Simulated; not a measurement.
# Bi4Cl4S4, a composed functional: a self-consistent calculation at fixed positions

Program: an electronic-structure code (development build), plane waves with its own PAW datasets. The cell is strained, with displaced atoms. It was generated, and needn't be a real material.

## Input

Lengths are in Å, energies in eV and positions fractional. Keys for the starting density, mixing and convergence are left out.

```yaml
crystal:
  lattice:
    - [7.839198, 0.009098, -0.00078]
    - [0.011662, 10.080706, 0.003086]
    - [-0.000405, 0.001251, 4.07857]
  atoms:
    - { symbol: Bi, position: [0.158831, 0.147799, 0.251896] }
    - { symbol: Bi, position: [0.856748, 0.816909, 0.82375] }
    - { symbol: Bi, position: [0.657888, 0.399785, 0.209997] }
    - { symbol: Bi, position: [0.339549, 0.633893, 0.773755] }
    - { symbol: Cl, position: [0.491147, 0.787017, 0.260279] }
    - { symbol: Cl, position: [0.541433, 0.224966, 0.830894] }
    - { symbol: Cl, position: [0.018254, 0.720653, 0.308472] }
    - { symbol: Cl, position: [0.994004, 0.288852, 0.684572] }
    - { symbol: S, position: [0.754738, 0.029643, 0.221835] }
    - { symbol: S, position: [0.252644, 0.969549, 0.711611] }
    - { symbol: S, position: [0.244792, 0.472146, 0.215007] }
    - { symbol: S, position: [0.706605, 0.516514, 0.772767] }
kpoints:
  mp_grid: { grid: [3, 2, 5], shift: [0.5, 0.5, 0.0] }
magnetization:
  spin_polarized: false
scf:
  occupations: { method: fermi_dirac }
  lower_state_search: "off"
hamiltonian:
  pseudopotentials: { kind: paw }
  xc:
    exchange: { pbe: { weight: 1.0, kappa: 0.875, mu: 0.1318 } }
    correlation: lyp
basis:
  ecutwfc: 420
```

## Result

- Free energy: -56692.1336 eV per cell, -4724.3445 eV per atom (its zero depends on the PAW datasets)
- Energy extrapolated to zero smearing: -56692.1073 eV per cell
- Valence electrons: 112
- k-points at the start of the run: 15
- Spin: not polarised

Electrons near each atom are the smooth valence density's integral over a sphere (radii in Å: Bi 1.40, Cl 1.28, S 1.32). The spheres may overlap, only waves up to 11 Å⁻¹ are summed, and the values aren't ionic charges.

| Atom | Electrons |
|---|---|
| Bi 1 | 12.55 |
| Bi 2 | 12.58 |
| Bi 3 | 12.96 |
| Bi 4 | 12.61 |
| Cl 5 | 6.17 |
| Cl 6 | 6.20 |
| Cl 7 | 6.26 |
| Cl 8 | 6.19 |
| S 9 | 5.00 |
| S 10 | 5.10 |
| S 11 | 5.20 |
| S 12 | 5.60 |

Long-wave Fourier components of the smooth valence density, as its integral over the cell times exp(-iG·r), in electrons:

| h k l | d, Å | Re | Im |
|---|---|---|---|
| 0 1 0 | 10.081 | -6.69 | 3.26 |
| 1 0 0 | 7.839 | 0.01 | -0.28 |
| 1 1 0 | 6.195 | 13.5 | -2.85 |
| 1 -1 0 | 6.181 | 13.5 | -3.63 |
| 0 2 0 | 5.040 | -11.5 | -0.82 |
| 1 2 0 | 4.244 | -33.7 | -0.44 |
| 1 -2 0 | 4.235 | 18.1 | 0.57 |
| 0 0 1 | 4.079 | 7.93 | -1.47 |
| 2 0 0 | 3.920 | -10.9 | -3.84 |
| 0 1 1 | 3.782 | -15.3 | -0.86 |
| 0 1 -1 | 3.780 | 11.9 | 2.78 |
| 2 1 0 | 3.656 | -25.8 | 3.17 |
| 2 -1 0 | 3.650 | 29.6 | 1.15 |
| 1 0 -1 | 3.619 | -3.84 | 6.28 |

This state isn't known to be the ground state.
